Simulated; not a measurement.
# Cs2Cu4Cl6, PBE: a self-consistent calculation at fixed positions

Program: an electronic-structure code (development build), plane waves with its own PAW datasets. The cell is a known structure type with other elements put in, then strained and with its atoms displaced. It was generated, and needn't be a real material.

## Input

Lengths are in Å, energies in eV and positions fractional. Keys for the starting density, mixing and convergence are left out.

```yaml
crystal:
  lattice:
    - [4.966698, 6.0681, 0.072657]
    - [5.050858, -6.13538, 0.216095]
    - [-0.170047, 0.067529, -5.752941]
  atoms:
    - { symbol: Cs, position: [0.67015, 0.32078, 0.75532] }
    - { symbol: Cs, position: [0.313758, 0.693578, 0.251142] }
    - { symbol: Cu, position: [0.838189, 0.815613, 0.03083] }
    - { symbol: Cu, position: [0.155013, 0.143344, 0.548002] }
    - { symbol: Cu, position: [0.167358, 0.148198, 0.979603] }
    - { symbol: Cu, position: [0.86267, 0.805935, 0.487013] }
    - { symbol: Cl, position: [0.126063, 0.861416, 0.732574] }
    - { symbol: Cl, position: [0.88546, 0.128413, 0.266926] }
    - { symbol: Cl, position: [0.568803, 0.825514, 0.779505] }
    - { symbol: Cl, position: [0.407332, 0.192494, 0.23332] }
    - { symbol: Cl, position: [0.842318, 0.611732, 0.255608] }
    - { symbol: Cl, position: [0.165847, 0.420918, 0.759881] }
kpoints:
  mp_grid: { grid: [3, 3, 3], shift: [0.5, 0.5, 0.5] }
magnetization:
  spin_polarized: false
scf:
  occupations: { method: fermi_dirac }
  lower_state_search: "off"
hamiltonian:
  pseudopotentials: { kind: paw }
  xc: pbe
basis:
  ecutwfc: 420
```

## Result

- Free energy: -44329.1550 eV per cell, -3694.0963 eV per atom (its zero depends on the PAW datasets)
- Energy extrapolated to zero smearing: -44329.1549 eV per cell
- Valence electrons: 136
- k-points at the start of the run: 14
- Spin: not polarised

Electrons near each atom are the smooth valence density's integral over a sphere (radii in Å: Cs 1.40, Cu 1.40, Cl 1.28). The spheres may overlap, only waves up to 11 Å⁻¹ are summed, and the values aren't ionic charges.

| Atom | Electrons |
|---|---|
| Cs 1 | 6.68 |
| Cs 2 | 6.69 |
| Cu 3 | 18.39 |
| Cu 4 | 18.22 |
| Cu 5 | 18.26 |
| Cu 6 | 18.71 |
| Cl 7 | 6.19 |
| Cl 8 | 6.14 |
| Cl 9 | 6.16 |
| Cl 10 | 6.19 |
| Cl 11 | 6.53 |
| Cl 12 | 6.18 |

Long-wave Fourier components of the smooth valence density, as its integral over the cell times exp(-iG·r), in electrons:

| h k l | d, Å | Re | Im |
|---|---|---|---|
| 0 1 0 | 7.784 | 33.0 | 6.13 |
| 1 0 0 | 7.689 | 38.8 | -3.25 |
| 1 -1 0 | 6.100 | 61.5 | -12.5 |
| 0 0 1 | 5.745 | 1.18 | 2.56 |
| 1 1 0 | 5.002 | -26.4 | -1.85 |
| 0 1 -1 | 4.760 | -7.95 | -3.31 |
| 1 0 -1 | 4.670 | -16.4 | 0.09 |
| 1 0 1 | 4.537 | 6.06 | -0.09 |
| 0 1 1 | 4.495 | 8.73 | 0.17 |
| 1 -1 1 | 4.231 | -1.64 | 3.92 |
| 1 -1 -1 | 4.135 | 3.98 | 2.78 |
| 0 2 0 | 3.892 | -41.6 | -8.35 |
| 1 1 -1 | 3.886 | -15.8 | -1.67 |
| 2 0 0 | 3.844 | -27.7 | 1.78 |

This state isn't known to be the ground state.
